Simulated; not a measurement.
# ReAg2Cl6, PBE with spin-orbit coupling: a self-consistent calculation at fixed positions

Program: an electronic-structure code (development build), plane waves with its own PAW datasets. The cell is strained, with displaced atoms. It was generated, and needn't be a real material.

## Input

Lengths are in Å, energies in eV and positions fractional. Keys for the starting density, mixing and convergence are left out.

```yaml
crystal:
  lattice:
    - [6.636405, -0.108326, 0.00556]
    - [-3.412016, 5.667603, -0.008277]
    - [-3.344756, 1.919925, 5.58188]
  atoms:
    - { symbol: Re, position: [0.481056, 0.464852, 0.490981] }
    - { symbol: Ag, position: [0.791501, 0.234632, 0.308259] }
    - { symbol: Ag, position: [0.234477, 0.768853, 0.705047] }
    - { symbol: Cl, position: [0.355046, 0.252555, 0.284629] }
    - { symbol: Cl, position: [0.693343, 0.870989, 0.227469] }
    - { symbol: Cl, position: [0.107304, 0.602049, 0.245348] }
    - { symbol: Cl, position: [0.624692, 0.741985, 0.735731] }
    - { symbol: Cl, position: [0.267422, 0.144791, 0.727177] }
    - { symbol: Cl, position: [0.825875, 0.359026, 0.747207] }
kpoints:
  mp_grid: { grid: [4, 4, 3], shift: [0.0, 0.0, 0.0] }
magnetization:
  noncollinear: true
  spin_orbit: true
scf:
  occupations: { method: fermi_dirac }
hamiltonian:
  pseudopotentials: { kind: paw_fr }
  xc: pbe
basis:
  ecutwfc: 420
```

## Result

- Free energy: -32560.6501 eV per cell, -3617.8500 eV per atom (its zero depends on the PAW datasets)
- Energy extrapolated to zero smearing: -32560.5472 eV per cell
- Valence electrons: 95
- k-points at the start of the run: 26
- Spin: spinor wavefunctions, with every site's spin moment under 0.01 μB

Electrons near each atom are the smooth valence density's integral over a sphere (radii in Å: Re 1.40, Ag 1.40, Cl 1.28). The spheres may overlap, only waves up to 11 Å⁻¹ are summed, and the values aren't ionic charges.

| Atom | Electrons |
|---|---|
| Re 1 | 13.98 |
| Ag 2 | 18.09 |
| Ag 3 | 17.90 |
| Cl 4 | 6.50 |
| Cl 5 | 6.25 |
| Cl 6 | 6.31 |
| Cl 7 | 6.19 |
| Cl 8 | 6.40 |
| Cl 9 | 6.27 |

Long-wave Fourier components of the smooth valence density, as its integral over the cell times exp(-iG·r), in electrons:

| h k l | d, Å | Re | Im |
|---|---|---|---|
| 0 0 1 | 5.587 | -24.5 | -0.11 |
| 1 -1 -1 | 5.473 | -15.6 | 2.07 |
| 1 0 0 | 5.337 | -9.09 | -1.10 |
| 0 1 0 | 5.324 | -9.29 | -3.88 |
| 1 -1 0 | 4.772 | -15.2 | 1.59 |
| 1 0 -1 | 4.672 | -13.4 | 4.90 |
| 0 1 1 | 4.658 | -15.1 | 7.02 |
| 1 -1 -2 | 3.392 | 30.3 | -2.18 |
| 1 0 1 | 3.362 | 28.9 | -0.77 |
| 0 1 -1 | 3.360 | 30.0 | 3.55 |
| 2 -1 -1 | 3.317 | 28.4 | -5.15 |
| 1 -2 -1 | 3.305 | 22.9 | -4.27 |
| 1 1 0 | 3.213 | 22.8 | -0.26 |
| 1 -1 1 | 2.905 | 7.15 | 0.62 |

A later search on this cell and these settings reached a state 28 meV per atom lower, so the state above isn't the ground state.
